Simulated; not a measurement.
# Yb2Mn4Sb3, r2SCAN: a self-consistent calculation at fixed positions

Program: an electronic-structure code (development build), plane waves with its own PAW datasets. The cell is a crystal's, with a point defect. It was generated, and needn't be a real material.

## Input

Lengths are in Å, energies in eV and positions fractional. Keys for the starting density, mixing and convergence are left out.

```yaml
crystal:
  lattice:
    - [6.710652, 3.982638, 0.02163]
    - [-2.188424, 3.898702, 0.007615]
    - [4.461066, 0.063088, 7.407606]
  atoms:
    - { symbol: Yb, position: [0.037875, 0.992342, 0.005146] }
    - { symbol: Yb, position: [0.515105, 0.543668, 0.021033] }
    - { symbol: Mn, position: [0.365074, 0.333157, 0.63877] }
    - { symbol: Mn, position: [0.878809, 0.710351, 0.626171] }
    - { symbol: Mn, position: [0.116879, 0.234415, 0.405911] }
    - { symbol: Mn, position: [0.640032, 0.702907, 0.375616] }
    - { symbol: Sb, position: [0.0697, 0.596649, 0.270895] }
    - { symbol: Sb, position: [0.480158, 0.81961, 0.705811] }
    - { symbol: Sb, position: [0.968061, 0.39452, 0.76349] }
kpoints:
  mp_grid: { grid: [3, 4, 3], shift: [0.5, 0.0, 0.0] }
magnetization:
  spin_polarized: false
scf:
  occupations: { method: fermi_dirac }
  lower_state_search: standard
hamiltonian:
  pseudopotentials: { kind: paw }
  xc: r2scan
basis:
  ecutwfc: 500
```

## Result

- Free energy: -62714.4933 eV per cell, -6968.2770 eV per atom (its zero depends on the PAW datasets)
- Energy extrapolated to zero smearing: -62714.0776 eV per cell
- Valence electrons: 153
- k-points at the start of the run: 19
- Spin: not polarised

Electrons near each atom are the smooth valence density's integral over a sphere (radii in Å: Yb 1.40, Mn 1.40, Sb 1.40). The spheres may overlap, only waves up to 11 Å⁻¹ are summed, and the values aren't ionic charges.

| Atom | Electrons |
|---|---|
| Yb 1 | 21.92 |
| Yb 2 | 21.89 |
| Mn 3 | 14.22 |
| Mn 4 | 14.42 |
| Mn 5 | 14.38 |
| Mn 6 | 14.00 |
| Sb 7 | 13.34 |
| Sb 8 | 13.36 |
| Sb 9 | 13.34 |

Long-wave Fourier components of the smooth valence density, as its integral over the cell times exp(-iG·r), in electrons:

| h k l | d, Å | Re | Im |
|---|---|---|---|
| 0 0 1 | 7.401 | -0.79 | 12.5 |
| 1 0 1 | 6.917 | -3.63 | -10.5 |
| 1 0 0 | 6.886 | 13.8 | -7.22 |
| 0 1 0 | 4.283 | -24.5 | 16.6 |
| 0 1 -1 | 4.275 | 2.41 | 0.56 |
| 1 0 2 | 4.180 | -8.37 | 13.0 |
| 1 0 -1 | 4.160 | 1.82 | 5.81 |
| 1 1 0 | 3.919 | -7.43 | -21.3 |
| 2 0 1 | 3.901 | -15.1 | 1.00 |
| 1 -1 1 | 3.838 | 13.6 | -11.9 |
| 0 0 2 | 3.700 | 9.02 | -7.58 |
| 1 1 1 | 3.472 | 53.9 | -14.4 |
| 2 0 2 | 3.458 | 54.5 | -23.9 |
| 1 1 -1 | 3.455 | 53.4 | 2.81 |

This state isn't known to be the ground state.
